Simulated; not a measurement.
# YC2, r2SCAN: a self-consistent calculation at fixed positions

Program: an electronic-structure code (development build), plane waves with its own PAW datasets. The cell matches entry 1532420 of the Crystallography Open Database, at 1.043 times its volume per atom.

## Input

Lengths are in Å, energies in eV and positions fractional. Keys for the starting density, mixing and convergence are left out.

```yaml
crystal:
  lattice:
    - [0.0, 3.729225, 0.0]
    - [3.729225, 0.0, 0.0]
    - [1.864612, 1.864612, -3.137961]
  atoms:
    - { symbol: "Y", position: [0.0, 0.0, 0.0] }
    - { symbol: C, position: [0.3951, 0.3951, 0.2098] }
    - { symbol: C, position: [0.6049, 0.6049, 0.7902] }
kpoints:
  mp_grid: { grid: [6, 6, 6], shift: [0.0, 0.0, 0.5] }
magnetization:
  spin_polarized: false
scf:
  occupations: { method: fermi_dirac }
  lower_state_search: "off"
hamiltonian:
  pseudopotentials: { kind: paw }
  xc: r2scan
basis:
  ecutwfc: 500
```

## Result

- Free energy: -4364.1495 eV per cell, -1454.7165 eV per atom (its zero depends on the PAW datasets)
- Energy extrapolated to zero smearing: -4364.1397 eV per cell
- Valence electrons: 19
- k-points at the start of the run: 28
- Spin: not polarised

Electrons near each atom are the smooth valence density's integral over a sphere (radii in Å: Y 1.40, C 1.06). The spheres may overlap, only waves up to 11 Å⁻¹ are summed, and the values aren't ionic charges.

| Atom | Electrons |
|---|---|
| Y 1 | 8.83 |
| C 2 | 4.19 |
| C 3 | 4.19 |

Long-wave Fourier components of the smooth valence density, as its integral over the cell times exp(-iG·r), in electrons:

| h k l | d, Å | Re | Im |
|---|---|---|---|
| 0 1 0 | 3.206 | 1.63 | 0.00 |
| 1 0 0 | 3.206 | 1.63 | 0.00 |
| 0 1 1 | 3.206 | 1.63 | 0.00 |
| 1 0 1 | 3.206 | 1.63 | 0.00 |
| 0 0 1 | 3.138 | 6.43 | 0.00 |
| 1 1 1 | 2.637 | 8.65 | 0.00 |
| 1 -1 0 | 2.637 | 8.65 | 0.00 |
| 1 1 0 | 2.019 | 3.50 | 0.00 |
| 1 1 2 | 2.019 | 3.50 | 0.00 |
| 1 -1 1 | 2.019 | 3.50 | 0.00 |
| 1 -1 -1 | 2.019 | 3.50 | 0.00 |
| 0 2 1 | 1.865 | 4.48 | 0.00 |
| 2 0 1 | 1.865 | 4.48 | 0.00 |
| 0 1 2 | 1.825 | 2.95 | 0.00 |

This state isn't known to be the ground state.
